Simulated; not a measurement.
# Ir5Ce, PBE: a self-consistent calculation at fixed positions

Program: an electronic-structure code (development build), plane waves with its own PAW datasets. The cell matches entry 1524079 of the Crystallography Open Database, at 0.987 times its volume per atom.

## Input

Lengths are in Å, energies in eV and positions fractional. Keys for the starting density, mixing and convergence are left out.

```yaml
crystal:
  lattice:
    - [5.2589322, 0.0, 0.0]
    - [-2.6294661, 4.55437268, 0.0]
    - [0.0, 0.0, 4.30909855]
  atoms:
    - { symbol: Ir, position: [0.3333, 0.6667, 0.0], spin: 1.0 }
    - { symbol: Ir, position: [0.6666, 0.3333, 0.0], spin: -1.0 }
    - { symbol: Ce, position: [0.0, 0.0, 0.0], spin: 1.0 }
    - { symbol: Ir, position: [0.5, 0.0, 0.5], spin: -1.0 }
    - { symbol: Ir, position: [0.5, 0.5, 0.5], spin: 1.0 }
    - { symbol: Ir, position: [0.0, 0.5, 0.5], spin: -1.0 }
kpoints:
  mp_grid: { grid: [4, 4, 4], shift: [0.0, 0.0, 0.0] }
magnetization:
  spin_polarized: true
scf:
  occupations: { method: tetrahedron }
hamiltonian:
  pseudopotentials: { kind: paw }
  xc: pbe
basis:
  ecutwfc: 420
```

## Result

- Free energy: -66254.1598 eV per cell, -11042.3600 eV per atom (its zero depends on the PAW datasets)
- Valence electrons: 97
- k-points at the start of the run: 30
- Spin: collinear, with every site's spin moment under 0.01 μB

Electrons near each atom are the smooth valence density's integral over a sphere (radii in Å: Ir 1.40, Ce 1.40). The spheres may overlap, only waves up to 11 Å⁻¹ are summed, and the values aren't ionic charges.

| Atom | Electrons |
|---|---|
| Ir 1 | 16.20 |
| Ir 2 | 16.20 |
| Ce 3 | 9.36 |
| Ir 4 | 16.24 |
| Ir 5 | 16.24 |
| Ir 6 | 16.24 |

Long-wave Fourier components of the smooth valence density, as its integral over the cell times exp(-iG·r), in electrons:

| h k l | d, Å | Re | Im |
|---|---|---|---|
| 0 1 0 | 4.554 | -18.9 | 0.00 |
| 1 0 0 | 4.554 | -18.9 | 0.00 |
| 1 -1 0 | 4.554 | -18.9 | 0.00 |
| 0 0 1 | 4.309 | -5.55 | 0.00 |
| 0 1 1 | 3.130 | 4.83 | 0.00 |
| 0 1 -1 | 3.130 | 4.83 | 0.00 |
| 1 0 1 | 3.130 | 4.82 | 0.00 |
| 1 0 -1 | 3.130 | 4.82 | 0.00 |
| 1 -1 1 | 3.130 | 4.82 | 0.00 |
| 1 -1 -1 | 3.130 | 4.82 | 0.00 |
| 1 1 0 | 2.630 | 11.8 | 0.01 |
| 1 -2 0 | 2.630 | 11.8 | 0.01 |
| 2 -1 0 | 2.630 | 11.8 | 0.01 |
| 0 2 0 | 2.277 | 16.3 | 0.00 |

This state isn't known to be the ground state. An open f shell has many self-consistent states, and a run often ends in a higher one.
